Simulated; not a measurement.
# Fe2Se8Mo6, a composed functional: a self-consistent calculation at fixed positions

Program: an electronic-structure code (development build), plane waves with its own PAW datasets. The cell is a known structure type with other elements put in, at an estimated volume. It was generated, and needn't be a real material.

## Input

Lengths are in Å, energies in eV and positions fractional. Keys for the starting density, mixing and convergence are left out.

```yaml
crystal:
  lattice:
    - [6.803492, 0.0, 0.0]
    - [-0.157039, 6.764002, 0.0]
    - [-0.869909, -0.722183, 6.686602]
  atoms:
    - { symbol: Fe, position: [0.0951, 0.9997, 0.8431] }
    - { symbol: Fe, position: [0.9049, 0.0003, 0.1569] }
    - { symbol: Se, position: [0.1191, 0.733, 0.3634] }
    - { symbol: Se, position: [0.8809, 0.267, 0.6366] }
    - { symbol: Se, position: [0.2137, 0.2058, 0.1877] }
    - { symbol: Se, position: [0.7863, 0.7942, 0.8123] }
    - { symbol: Se, position: [0.3885, 0.143, 0.7227] }
    - { symbol: Se, position: [0.6115, 0.857, 0.2773] }
    - { symbol: Se, position: [0.728, 0.3609, 0.1381] }
    - { symbol: Se, position: [0.272, 0.6391, 0.8619] }
    - { symbol: Mo, position: [0.2241, 0.4155, 0.5373] }
    - { symbol: Mo, position: [0.7759, 0.5845, 0.4627] }
    - { symbol: Mo, position: [0.4019, 0.5429, 0.22] }
    - { symbol: Mo, position: [0.5981, 0.4571, 0.78] }
    - { symbol: Mo, position: [0.5491, 0.2225, 0.4087] }
    - { symbol: Mo, position: [0.4509, 0.7775, 0.5913] }
kpoints:
  mp_grid: { grid: [3, 3, 3], shift: [0.0, 0.0, 0.0] }
magnetization:
  spin_polarized: false
scf:
  occupations: { method: fermi_dirac }
  lower_state_search: "off"
hamiltonian:
  pseudopotentials: { kind: paw }
  xc: { exchange: r2scan, correlation: pbe }
basis:
  ecutwfc: 500
```

## Result

- Free energy: -82598.0734 eV per cell, -5162.3796 eV per atom (its zero depends on the PAW datasets)
- Energy extrapolated to zero smearing: -82597.9602 eV per cell
- Valence electrons: 244
- k-points at the start of the run: 14
- Spin: not polarised

Electrons near each atom are the smooth valence density's integral over a sphere (radii in Å: Fe 1.40, Se 1.40, Mo 1.40). The spheres may overlap, only waves up to 11 Å⁻¹ are summed, and the values aren't ionic charges.

| Atom | Electrons |
|---|---|
| Fe 1 | 15.34 |
| Fe 2 | 15.34 |
| Se 3 | 15.26 |
| Se 4 | 15.26 |
| Se 5 | 15.29 |
| Se 6 | 15.29 |
| Se 7 | 15.41 |
| Se 8 | 15.41 |
| Se 9 | 15.29 |
| Se 10 | 15.29 |
| Mo 11 | 12.77 |
| Mo 12 | 12.77 |
| Mo 13 | 12.79 |
| Mo 14 | 12.79 |
| Mo 15 | 12.81 |
| Mo 16 | 12.81 |

Long-wave Fourier components of the smooth valence density, as its integral over the cell times exp(-iG·r), in electrons:

| h k l | d, Å | Re | Im |
|---|---|---|---|
| 1 0 0 | 6.743 | -13.3 | 0.00 |
| 0 1 0 | 6.725 | -6.69 | 0.00 |
| 0 0 1 | 6.687 | -17.5 | 0.00 |
| 1 0 -1 | 5.094 | 5.70 | 0.00 |
| 0 1 -1 | 5.019 | 19.5 | 0.00 |
| 1 -1 0 | 4.852 | 23.7 | 0.00 |
| 1 1 0 | 4.676 | 21.1 | 0.00 |
| 0 1 1 | 4.506 | 14.7 | 0.00 |
| 1 0 1 | 4.464 | 21.8 | 0.00 |
| 1 1 -1 | 4.170 | 10.4 | 0.00 |
| 1 -1 -1 | 3.959 | 15.4 | 0.00 |
| 1 -1 1 | 3.896 | 35.5 | 0.00 |
| 1 1 1 | 3.564 | 36.5 | 0.00 |
| 2 0 0 | 3.371 | -25.4 | 0.00 |

This state isn't known to be the ground state.
